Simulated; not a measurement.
# Y2O8Ta2, a composed functional: a self-consistent calculation at fixed positions

Program: an electronic-structure code (development build), plane waves with its own PAW datasets. The cell is disordered. It was generated, and needn't be a real material.

## Input

Lengths are in Å, energies in eV and positions fractional. Keys for the starting density, mixing and convergence are left out.

```yaml
crystal:
  lattice:
    - [4.874094, -0.191367, -0.565103]
    - [0.318665, 5.759705, -0.607611]
    - [-0.433643, -0.295315, 5.470158]
  atoms:
    - { symbol: "Y", position: [0.258224, 0.518503, 0.034614] }
    - { symbol: "Y", position: [0.236425, 0.075241, 0.314527] }
    - { symbol: O, position: [0.36765, 0.075226, 0.907088] }
    - { symbol: O, position: [0.822968, 0.279401, 0.12578] }
    - { symbol: O, position: [0.83628, 0.744174, 0.915233] }
    - { symbol: O, position: [0.966265, 0.421685, 0.411944] }
    - { symbol: Ta, position: [0.761717, 0.776243, 0.374519] }
    - { symbol: Ta, position: [0.724006, 0.309659, 0.698984] }
    - { symbol: O, position: [0.944512, 0.012097, 0.897054] }
    - { symbol: O, position: [0.349659, 0.721293, 0.507105] }
    - { symbol: O, position: [0.284816, 0.463819, 0.587608] }
    - { symbol: O, position: [0.141021, 0.907032, 0.684898] }
kpoints:
  mp_grid: { grid: [4, 3, 4], shift: [0.5, 0.0, 0.0] }
magnetization:
  spin_polarized: false
scf:
  occupations: { method: cold, width: 0.1558 }
  lower_state_search: "off"
hamiltonian:
  pseudopotentials: { kind: paw }
  xc: { exchange: r2scan, correlation: pbe }
basis:
  ecutwfc: 500
```

## Result

- Free energy: -32130.6338 eV per cell, -2677.5528 eV per atom (its zero depends on the PAW datasets)
- Energy extrapolated to zero smearing: -32130.6297 eV per cell
- Valence electrons: 96
- k-points at the start of the run: 24
- Spin: not polarised

Electrons near each atom are the smooth valence density's integral over a sphere (radii in Å: Y 1.40, O 0.95, Ta 1.40). The spheres may overlap, only waves up to 11 Å⁻¹ are summed, and the values aren't ionic charges.

| Atom | Electrons |
|---|---|
| Y 1 | 8.85 |
| Y 2 | 8.98 |
| O 3 | 5.52 |
| O 4 | 5.57 |
| O 5 | 5.52 |
| O 6 | 5.65 |
| Ta 7 | 10.92 |
| Ta 8 | 10.85 |
| O 9 | 5.57 |
| O 10 | 5.58 |
| O 11 | 5.65 |
| O 12 | 5.55 |

Long-wave Fourier components of the smooth valence density, as the integral over the cell of the density times exp(-iG·r), in electrons:

| h k l | d, Å | Re | Im |
|---|---|---|---|
| 0 1 0 | 5.724 | -0.20 | -0.59 |
| 0 0 1 | 5.325 | -4.89 | 3.44 |
| 1 0 0 | 4.820 | 9.93 | -1.71 |
| 0 1 -1 | 4.252 | 1.70 | -7.19 |
| 1 0 -1 | 3.966 | 3.33 | 3.41 |
| 1 -1 0 | 3.693 | 0.95 | -1.79 |
| 1 1 0 | 3.681 | 3.46 | -2.24 |
| 0 1 1 | 3.621 | 7.27 | -4.02 |
| 1 1 -1 | 3.453 | 7.55 | -7.56 |
| 1 0 1 | 3.279 | 2.69 | 0.78 |
| 1 -1 -1 | 3.095 | -3.53 | 0.86 |
| 1 -1 1 | 2.977 | 9.28 | -4.06 |
| 0 2 0 | 2.862 | -0.28 | 5.54 |
| 1 1 1 | 2.729 | -6.07 | 17.9 |

This state isn't known to be the ground state.
